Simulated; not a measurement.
# Cl3Al, a composed functional: a self-consistent calculation at fixed positions

Program: an electronic-structure code (development build), plane waves with its own PAW datasets. The cell is strained, with displaced atoms. It was generated, and needn't be a real material.

## Input

Lengths are in Å, energies in eV and positions fractional. Keys for the starting density, mixing and convergence are left out.

```yaml
crystal:
  lattice:
    - [3.467393, -0.004307, -0.000497]
    - [-1.737427, 3.048293, -0.01015]
    - [-0.001216, -0.029404, 8.591708]
  atoms:
    - { symbol: Cl, position: [0.931397, 0.935447, 0.003239] }
    - { symbol: Cl, position: [0.30939, 0.714208, 0.329873] }
    - { symbol: Cl, position: [0.656277, 0.294443, 0.664278] }
    - { symbol: Al, position: [0.056215, 0.026357, 0.503042] }
kpoints:
  mp_grid: { grid: [4, 4, 1], shift: [0, 0, 0] }
magnetization:
  spin_polarized: false
scf:
  occupations: { method: fermi_dirac, width: 0.0288 }
hamiltonian:
  pseudopotentials: { kind: paw }
  xc: { preset: r2scan0, exx: 0.177 }
basis:
  ecutwfc: 500
```

## Result

The hybrid ran on the mesh above. Its free energy and density were then corrected to a 6×6×2 mesh, by adding the change that an r2SCAN run showed between the two meshes.

- Free energy: -3792.7813 eV per cell, -948.1953 eV per atom (its zero depends on the PAW datasets)
- Valence electrons: 24
- k-points at the start of the run: 10
- Spin: not polarised

Electrons near each atom are the smooth valence density's integral over a sphere (radii in Å: Cl 1.28, Al 1.40). The spheres may overlap, only waves up to 11 Å⁻¹ are summed, and the values aren't ionic charges.

| Atom | Electrons |
|---|---|
| Cl 1 | 6.04 |
| Cl 2 | 6.21 |
| Cl 3 | 6.24 |
| Al 4 | 2.08 |

Long-wave Fourier components of the smooth valence density, as the integral over the cell of the density times exp(-iG·r), in electrons:

| h k l | d, Å | Re | Im |
|---|---|---|---|
| 0 0 1 | 8.592 | -1.92 | -0.23 |
| 0 0 2 | 4.296 | 1.49 | -0.39 |
| 0 1 0 | 3.046 | 1.94 | 1.38 |
| 1 -1 0 | 3.017 | -1.25 | -0.71 |
| 1 0 0 | 3.010 | 0.36 | 0.99 |
| 0 1 -1 | 2.877 | -1.96 | 1.58 |
| 0 1 1 | 2.865 | 8.85 | 1.21 |
| 0 0 3 | 2.864 | 9.23 | 0.17 |
| 1 -1 1 | 2.849 | 9.02 | 1.05 |
| 1 0 -1 | 2.844 | 8.98 | 2.12 |
| 1 -1 -1 | 2.844 | 1.74 | 0.04 |
| 1 0 1 | 2.838 | -0.62 | 0.93 |
| 0 1 -2 | 2.493 | 7.27 | 0.74 |
| 0 1 2 | 2.477 | -1.37 | 0.81 |

This state isn't known to be the ground state.
